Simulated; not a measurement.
# Pr2O2Br2, PBE0: a self-consistent calculation at fixed positions

Program: an electronic-structure code (development build), plane waves with its own PAW datasets. The cell is a known structure type with other elements put in, at an estimated volume. It was generated, and needn't be a real material.

## Input

Lengths are in Å, energies in eV and positions fractional. Keys for the starting density, mixing and convergence are left out.

```yaml
crystal:
  lattice:
    - [3.91645091, 0.0, 0.0]
    - [0.0, 3.91645091, 0.0]
    - [0.0, 0.0, 8.78182134]
  atoms:
    - { symbol: Pr, position: [0.0, 0.5, 0.131], spin: 2.0 }
    - { symbol: Pr, position: [0.5, 0.0, 0.869], spin: 2.0 }
    - { symbol: O, position: [0.0, 0.0, 0.0] }
    - { symbol: O, position: [0.5, 0.5, 0.0] }
    - { symbol: Br, position: [0.0, 0.5, 0.672] }
    - { symbol: Br, position: [0.5, 0.0, 0.328] }
kpoints:
  mp_grid: { grid: [5, 5, 2], shift: [0, 0, 0] }
magnetization:
  spin_polarized: true
scf:
  occupations: { method: fermi_dirac }
hamiltonian:
  pseudopotentials: { kind: paw }
  xc: pbe0
basis:
  ecutwfc: 420
```

## Result

- Free energy: -20590.7587 eV per cell, -3431.7931 eV per atom (its zero depends on the PAW datasets)
- Energy extrapolated to zero smearing: -20590.7587 eV per cell
- Valence electrons: 52
- k-points at the start of the run: 12
- Spin: collinear
- Total spin moment of the cell: about 4.0 μB

Electrons near each atom are the smooth valence density's integral over a sphere (radii in Å: Pr 1.40, O 0.95, Br 1.40). The spheres may overlap, only waves up to 11 Å⁻¹ are summed, and the values aren't ionic charges. The spin moments are the program's own, from other spheres that don't overlap.

| Atom | Electrons | Spin moment, μB |
|---|---|---|
| Pr 1 | 10.51 | 1.89 |
| Pr 2 | 10.51 | 1.89 |
| O 3 | 5.83 | -0.02 |
| O 4 | 5.83 | -0.02 |
| Br 5 | 6.12 | -0.01 |
| Br 6 | 6.12 | -0.01 |

Long-wave Fourier components of the smooth valence density, as its integral over the cell times exp(-iG·r), in electrons:

| h k l | d, Å | Re | Im |
|---|---|---|---|
| 0 0 1 | 8.782 | 21.3 | 0.00 |
| 0 0 2 | 4.391 | 4.37 | 0.00 |
| 0 1 1 | 3.577 | 0.00 | 3.38 |
| 0 1 -1 | 3.577 | 0.00 | -3.38 |
| 1 0 1 | 3.577 | 0.00 | -3.38 |
| 1 0 -1 | 3.577 | 0.00 | 3.38 |
| 0 0 3 | 2.927 | 5.87 | 0.00 |
| 0 1 2 | 2.923 | 0.00 | 15.4 |
| 0 1 -2 | 2.923 | 0.00 | -15.4 |
| 1 0 2 | 2.923 | 0.00 | -15.4 |
| 1 0 -2 | 2.923 | 0.00 | 15.4 |
| 1 1 0 | 2.769 | -6.14 | 0.00 |
| 1 -1 0 | 2.769 | -6.14 | 0.00 |
| 1 1 1 | 2.641 | 4.06 | 0.00 |

This state isn't known to be the ground state. A hybrid can settle in a wrong state on a partly filled d or f shell, so these values are doubtful.
